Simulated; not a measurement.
# KLaO2, r2SCAN: a self-consistent calculation at fixed positions

Program: an electronic-structure code (development build), plane waves with its own PAW datasets. The cell matches entry 1534369 of the Crystallography Open Database, at 1.034 times its volume per atom.

## Input

Lengths are in Å, energies in eV and positions fractional. Keys for the starting density, mixing and convergence are left out.

```yaml
crystal:
  lattice:
    - [3.741456, 0.0, 0.0]
    - [-1.870728, 3.240202, 0.0]
    - [-1.870728, 1.080067, 6.306548]
  atoms:
    - { symbol: K, position: [0.0, 0.0, 0.0] }
    - { symbol: La, position: [0.5, 0.5, 0.5] }
    - { symbol: O, position: [0.24, 0.76, 0.72] }
    - { symbol: O, position: [0.76, 0.24, 0.28] }
kpoints:
  mp_grid: { grid: [6, 6, 3], shift: [0.5, 0.5, 0.5] }
magnetization:
  spin_polarized: false
scf:
  occupations: { method: fermi_dirac }
  lower_state_search: "off"
hamiltonian:
  pseudopotentials: { kind: paw }
  xc: r2scan
basis:
  ecutwfc: 500
```

## Result

- Free energy: -8950.2349 eV per cell, -2237.5587 eV per atom (its zero depends on the PAW datasets)
- Energy extrapolated to zero smearing: -8950.2349 eV per cell
- Valence electrons: 32
- k-points at the start of the run: 33
- Spin: not polarised

Electrons near each atom are the smooth valence density's integral over a sphere (radii in Å: K 1.40, La 1.40, O 0.95). The spheres may overlap, only waves up to 11 Å⁻¹ are summed, and the values aren't ionic charges.

| Atom | Electrons |
|---|---|
| K 1 | 7.89 |
| La 2 | 8.15 |
| O 3 | 5.61 |
| O 4 | 5.61 |

Long-wave Fourier components of the smooth valence density, as its integral over the cell times exp(-iG·r), in electrons:

| h k l | d, Å | Re | Im |
|---|---|---|---|
| 0 0 1 | 6.306 | -2.90 | 0.00 |
| 0 1 0 | 3.194 | 1.54 | 0.00 |
| 1 -1 -1 | 3.194 | 1.54 | 0.00 |
| 1 0 0 | 3.194 | 1.54 | 0.00 |
| 0 0 2 | 3.153 | 0.83 | 0.00 |
| 0 1 1 | 3.065 | 0.05 | 0.00 |
| 1 0 -1 | 3.065 | 0.05 | 0.00 |
| 1 -1 0 | 3.065 | 0.05 | 0.00 |
| 0 1 -1 | 2.673 | 16.0 | 0.00 |
| 1 0 1 | 2.673 | 16.0 | 0.00 |
| 1 -1 -2 | 2.673 | 16.0 | 0.00 |
| 0 1 2 | 2.461 | 3.78 | 0.00 |
| 1 0 -2 | 2.461 | 3.78 | 0.00 |
| 1 -1 1 | 2.461 | 3.78 | 0.00 |

This state isn't known to be the ground state.
